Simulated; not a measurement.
# Sc3In3Ag6, r2SCAN: a self-consistent calculation at fixed positions

Program: an electronic-structure code (development build), plane waves with its own PAW datasets. The cell is a slab in vacuum. It was generated, and needn't be a real material.

## Input

Lengths are in Å, energies in eV and positions fractional. Keys for the starting density, mixing and convergence are left out.

```yaml
crystal:
  lattice:
    - [4.730709, 0.0, 0.0]
    - [2.344343, -3.974494, 0.0]
    - [0.0, 0.0, 26.90267457]
  atoms:
    - { symbol: Sc, position: [0.555465, 0.678257, 0.33429694] }
    - { symbol: Sc, position: [0.904809, 0.98457, 0.47905764] }
    - { symbol: Sc, position: [0.366805, 0.255201, 0.61090154] }
    - { symbol: In, position: [0.208218, 0.32789, 0.40577516] }
    - { symbol: In, position: [0.63601, 0.580197, 0.55038305] }
    - { symbol: In, position: [0.915784, 0.045927, 0.68404628] }
    - { symbol: Ag, position: [0.208006, 0.394046, 0.31595372] }
    - { symbol: Ag, position: [0.63754, 0.606608, 0.45161061] }
    - { symbol: Ag, position: [0.012551, 0.936522, 0.58098665] }
    - { symbol: Ag, position: [0.998239, 0.884643, 0.35977327] }
    - { symbol: Ag, position: [0.26058, 0.320285, 0.50814322] }
    - { symbol: Ag, position: [0.585798, 0.721556, 0.65065559] }
kpoints:
  mp_grid: { grid: [5, 5, 1], shift: [0.5, 0.0, 0.0] }
magnetization:
  spin_polarized: false
scf:
  occupations: { method: gaussian, width: 0.0525 }
  lower_state_search: "off"
hamiltonian:
  pseudopotentials: { kind: paw }
  xc: r2scan
efield:
  axis: 3
  dipole_correction: true
basis:
  ecutwfc: 500
```

## Result

- Free energy: -68877.5203 eV per cell, -5739.7934 eV per atom (its zero depends on the PAW datasets)
- Energy extrapolated to zero smearing: -68877.5159 eV per cell
- Valence electrons: 186
- k-points at the start of the run: 13
- Spin: not polarised

Electrons near each atom are the smooth valence density's integral over a sphere (radii in Å: Sc 1.40, In 1.40, Ag 1.40). The spheres may overlap, only waves up to 11 Å⁻¹ are summed, and the values aren't ionic charges.

| Atom | Electrons |
|---|---|
| Sc 1 | 9.64 |
| Sc 2 | 9.64 |
| Sc 3 | 9.72 |
| In 4 | 11.78 |
| In 5 | 11.76 |
| In 6 | 11.44 |
| Ag 7 | 18.50 |
| Ag 8 | 18.34 |
| Ag 9 | 18.38 |
| Ag 10 | 18.52 |
| Ag 11 | 18.34 |
| Ag 12 | 18.29 |

Long-wave Fourier components of the smooth valence density, as its integral over the cell times exp(-iG·r), in electrons:

| h k l | d, Å | Re | Im |
|---|---|---|---|
| 0 0 1 | 26.903 | -137 | -7.24 |
| 0 0 2 | 13.451 | 34.8 | 3.71 |
| 0 0 3 | 8.968 | 33.2 | 7.87 |
| 0 0 4 | 6.726 | -27.7 | -14.3 |
| 0 0 5 | 5.380 | -14.5 | 7.25 |
| 0 0 6 | 4.484 | 34.6 | 7.42 |
| 1 0 0 | 4.075 | 8.53 | -7.36 |
| 1 1 0 | 4.056 | -1.46 | -0.04 |
| 1 0 1 | 4.029 | -24.0 | -5.56 |
| 1 0 -1 | 4.029 | 15.2 | 13.4 |
| 1 1 1 | 4.011 | 13.9 | 15.0 |
| 1 1 -1 | 4.011 | -11.8 | -11.1 |
| 0 1 0 | 3.974 | -6.97 | 10.4 |
| 0 1 1 | 3.932 | 2.05 | 13.1 |

This state isn't known to be the ground state.
